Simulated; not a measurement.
# Sb4Pb2CdS9, PBEsol: a self-consistent calculation at fixed positions

Program: an electronic-structure code (development build), plane waves with its own PAW datasets. The cell is a known structure type with other elements put in, at an estimated volume. It was generated, and needn't be a real material.

## Input

Lengths are in Å, energies in eV and positions fractional. Keys for the starting density, mixing and convergence are left out.

```yaml
crystal:
  lattice:
    - [0.0, 3.984471, 0.0]
    - [6.534493, -1.992236, 0.0]
    - [2.579903, 0.0, -14.828025]
  atoms:
    - { symbol: Sb, position: [0.74841, 0.49682, 0.87418] }
    - { symbol: Sb, position: [0.25159, 0.50318, 0.12582] }
    - { symbol: Sb, position: [0.34673, 0.69346, 0.56472] }
    - { symbol: Sb, position: [0.65327, 0.30654, 0.43528] }
    - { symbol: Pb, position: [0.04613, 0.09226, 0.68288] }
    - { symbol: Pb, position: [0.95387, 0.90774, 0.31712] }
    - { symbol: Cd, position: [0.0, 0.0, 0.0] }
    - { symbol: S, position: [0.6358, 0.2716, 0.0361] }
    - { symbol: S, position: [0.3642, 0.7284, 0.9639] }
    - { symbol: S, position: [0.1138, 0.2276, 0.844] }
    - { symbol: S, position: [0.8862, 0.7724, 0.156] }
    - { symbol: S, position: [0.0, 0.0, 0.5] }
    - { symbol: S, position: [0.7064, 0.4128, 0.6146] }
    - { symbol: S, position: [0.2936, 0.5872, 0.3854] }
    - { symbol: S, position: [0.4085, 0.817, 0.7266] }
    - { symbol: S, position: [0.5915, 0.183, 0.2734] }
kpoints:
  mp_grid: { grid: [5, 3, 2], shift: [0.5, 0.0, 0.0] }
magnetization:
  spin_polarized: false
scf:
  occupations: { method: fermi_dirac }
  lower_state_search: "off"
hamiltonian:
  pseudopotentials: { kind: paw }
  xc: pbesol
total_charge: 1
basis:
  ecutwfc: 420
```

## Result

- Free energy: -65303.7380 eV per cell, -4081.4836 eV per atom (its zero depends on the PAW datasets)
- Energy extrapolated to zero smearing: -65303.6542 eV per cell
- Valence electrons: 161
- k-points at the start of the run: 16
- Spin: not polarised

Electrons near each atom are the smooth valence density's integral over a sphere (radii in Å: Sb 1.40, Pb 1.40, Cd 1.40, S 1.32). The spheres may overlap, only waves up to 11 Å⁻¹ are summed, and the values aren't ionic charges.

| Atom | Electrons |
|---|---|
| Sb 1 | 12.76 |
| Sb 2 | 12.76 |
| Sb 3 | 12.82 |
| Sb 4 | 12.82 |
| Pb 5 | 11.94 |
| Pb 6 | 11.94 |
| Cd 7 | 18.65 |
| S 8 | 5.17 |
| S 9 | 5.17 |
| S 10 | 5.21 |
| S 11 | 5.21 |
| S 12 | 5.20 |
| S 13 | 5.18 |
| S 14 | 5.18 |
| S 15 | 5.19 |
| S 16 | 5.19 |

Long-wave Fourier components of the smooth valence density, as its integral over the cell times exp(-iG·r), in electrons:

| h k l | d, Å | Re | Im |
|---|---|---|---|
| 0 0 1 | 14.828 | 3.82 | 0.00 |
| 0 0 2 | 7.414 | 22.2 | 0.00 |
| 0 1 0 | 6.438 | 3.63 | 0.00 |
| 0 1 1 | 6.314 | 3.28 | 0.00 |
| 0 1 -1 | 5.567 | -2.23 | 0.00 |
| 0 1 2 | 5.335 | 7.93 | 0.00 |
| 0 0 3 | 4.943 | 14.7 | 0.00 |
| 0 1 -2 | 4.495 | -11.0 | 0.00 |
| 0 1 3 | 4.292 | 26.4 | 0.00 |
| 1 0 0 | 3.806 | 17.1 | 0.00 |
| 1 -1 0 | 3.806 | 17.1 | 0.00 |
| 1 -1 -1 | 3.733 | 17.1 | 0.00 |
| 1 0 1 | 3.733 | 17.1 | 0.00 |
| 0 0 4 | 3.707 | -6.46 | 0.00 |

This state isn't known to be the ground state.
